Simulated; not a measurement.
# O8Li6V2, PBE: a self-consistent calculation at fixed positions

Program: an electronic-structure code (development build), plane waves with its own PAW datasets. The cell is disordered. It was generated, and needn't be a real material.

## Input

Lengths are in Å, energies in eV and positions fractional. Keys for the starting density, mixing and convergence are left out.

```yaml
crystal:
  lattice:
    - [5.996818, 0.325874, 1.044532]
    - [0.837037, 5.790549, 0.004679]
    - [1.313092, -0.055508, 5.518982]
  atoms:
    - { symbol: O, position: [0.080855, 0.353548, 0.746618] }
    - { symbol: O, position: [0.894992, 0.912637, 0.961196] }
    - { symbol: O, position: [0.80891, 0.537203, 0.950806] }
    - { symbol: O, position: [0.864328, 0.353753, 0.348528] }
    - { symbol: O, position: [0.934755, 0.560638, 0.505832] }
    - { symbol: O, position: [0.196276, 0.853199, 0.736087] }
    - { symbol: Li, position: [0.858342, 0.911825, 0.398911] }
    - { symbol: Li, position: [0.117896, 0.11931, 0.0332] }
    - { symbol: V, position: [0.48267, 0.866224, 0.14584] }
    - { symbol: V, position: [0.135616, 0.57525, 0.04005] }
    - { symbol: O, position: [0.524902, 0.483399, 0.015661] }
    - { symbol: O, position: [0.807211, 0.770568, 0.759079] }
    - { symbol: Li, position: [0.312389, 0.506067, 0.417785] }
    - { symbol: Li, position: [0.780669, 0.225, 0.736296] }
    - { symbol: Li, position: [0.417343, 0.10814, 0.575273] }
    - { symbol: Li, position: [0.549336, 0.638289, 0.652545] }
kpoints:
  mp_grid: { grid: [4, 3, 4], shift: [0.0, 0.0, 0.5] }
magnetization:
  spin_polarized: false
scf:
  occupations: { method: fermi_dirac }
  lower_state_search: "off"
hamiltonian:
  pseudopotentials: { kind: paw }
  xc: pbe
basis:
  ecutwfc: 420
```

## Result

- Free energy: -11574.1714 eV per cell, -723.3857 eV per atom (its zero depends on the PAW datasets)
- Energy extrapolated to zero smearing: -11573.9277 eV per cell
- Valence electrons: 92
- k-points at the start of the run: 24
- Spin: not polarised

Electrons near each atom are the smooth valence density's integral over a sphere (radii in Å: O 0.95, Li 1.40, V 1.40). The spheres may overlap, only waves up to 11 Å⁻¹ are summed, and the values aren't ionic charges.

| Atom | Electrons |
|---|---|
| O 1 | 5.51 |
| O 2 | 5.47 |
| O 3 | 5.45 |
| O 4 | 5.45 |
| O 5 | 5.47 |
| O 6 | 5.47 |
| Li 7 | 2.87 |
| Li 8 | 3.08 |
| V 9 | 11.75 |
| V 10 | 11.79 |
| O 11 | 5.52 |
| O 12 | 5.50 |
| Li 13 | 2.94 |
| Li 14 | 2.86 |
| Li 15 | 2.82 |
| Li 16 | 3.05 |

Long-wave Fourier components of the smooth valence density, as its integral over the cell times exp(-iG·r), in electrons:

| h k l | d, Å | Re | Im |
|---|---|---|---|
| 0 1 0 | 5.730 | -14.2 | 17.7 |
| 1 0 0 | 5.489 | 12.8 | 3.12 |
| 0 0 1 | 5.206 | 18.7 | 5.38 |
| 1 0 1 | 4.861 | -3.52 | 7.17 |
| 1 1 0 | 4.433 | -10.4 | -4.62 |
| 0 1 -1 | 3.969 | -1.81 | 10.6 |
| 1 1 1 | 3.956 | -0.56 | 3.51 |
| 0 1 1 | 3.747 | -2.90 | 9.60 |
| 1 -1 0 | 3.618 | -10.0 | 3.42 |
| 1 -1 1 | 3.500 | 10.6 | 14.3 |
| 1 0 -1 | 3.197 | -0.77 | -12.6 |
| 1 1 -1 | 2.992 | 5.20 | 3.00 |
| 2 0 1 | 2.960 | 8.77 | -21.7 |
| 0 2 0 | 2.865 | 10.1 | 10.5 |

This state isn't known to be the ground state.
